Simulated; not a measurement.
# In2S4Hg2, r2SCAN: a self-consistent calculation at fixed positions

Program: an electronic-structure code (development build), plane waves with its own PAW datasets. The cell is a known structure type with other elements put in, at an estimated volume, with no exact symmetry. It was generated, and needn't be a real material.

## Input

Lengths are in Å, energies in eV and positions fractional. Keys for the starting density, mixing and convergence are left out.

```yaml
crystal:
  lattice:
    - [-3.88149588, 3.88680624, 3.30617919]
    - [3.87241311, -3.88987812, 3.29908529]
    - [3.88627782, 3.89466006, -3.30980365]
  atoms:
    - { symbol: In, position: [0.749402, 0.252076, 0.492117] }
    - { symbol: In, position: [0.243276, 0.743887, 0.503479] }
    - { symbol: S, position: [0.677429, 0.182253, 0.852183] }
    - { symbol: S, position: [0.177113, 0.319871, 0.504644] }
    - { symbol: S, position: [0.330614, 0.838801, 0.163924] }
    - { symbol: S, position: [0.820346, 0.669587, 0.484176] }
    - { symbol: Hg, position: [0.250261, 0.244836, 0.992362] }
    - { symbol: Hg, position: [0.742518, 0.750861, 0.999982] }
kpoints:
  mp_grid: { grid: [4, 4, 4], shift: [0.0, 0.0, 0.0] }
magnetization:
  spin_polarized: false
scf:
  occupations: { method: fermi_dirac }
  lower_state_search: "off"
hamiltonian:
  pseudopotentials: { kind: paw }
  xc: r2scan
basis:
  ecutwfc: 500
```

## Result

- Free energy: -42504.7274 eV per cell, -5313.0909 eV per atom (its zero depends on the PAW datasets)
- Energy extrapolated to zero smearing: -42504.6582 eV per cell
- Valence electrons: 90
- k-points at the start of the run: 36
- Spin: not polarised

Electrons near each atom are the smooth valence density's integral over a sphere (radii in Å: In 1.40, S 1.32, Hg 1.40). The spheres may overlap, only waves up to 11 Å⁻¹ are summed, and the values aren't ionic charges.

| Atom | Electrons |
|---|---|
| In 1 | 11.46 |
| In 2 | 11.43 |
| S 3 | 5.19 |
| S 4 | 5.21 |
| S 5 | 5.25 |
| S 6 | 5.24 |
| Hg 7 | 18.38 |
| Hg 8 | 18.38 |

Long-wave Fourier components of the smooth valence density, as its integral over the cell times exp(-iG·r), in electrons:

| h k l | d, Å | Re | Im |
|---|---|---|---|
| 0 0 1 | 5.498 | 8.83 | -0.07 |
| 1 -1 0 | 5.491 | 9.22 | -0.44 |
| 0 1 -1 | 5.038 | 0.44 | 0.07 |
| 1 0 -1 | 5.036 | -2.85 | 0.21 |
| 1 0 0 | 5.033 | -0.67 | 0.13 |
| 0 1 0 | 5.023 | 0.27 | -0.41 |
| 1 -1 1 | 3.891 | 38.9 | 1.44 |
| 1 -1 -1 | 3.879 | 39.7 | -0.63 |
| 1 1 -1 | 3.303 | -30.7 | -0.90 |
| 0 1 -2 | 3.081 | -9.61 | -0.07 |
| 1 0 -2 | 3.078 | 8.02 | 0.28 |
| 2 -1 0 | 3.077 | 6.02 | -0.11 |
| 1 0 1 | 3.076 | -7.32 | 0.33 |
| 1 -2 1 | 3.076 | 7.86 | 0.04 |

This state isn't known to be the ground state.
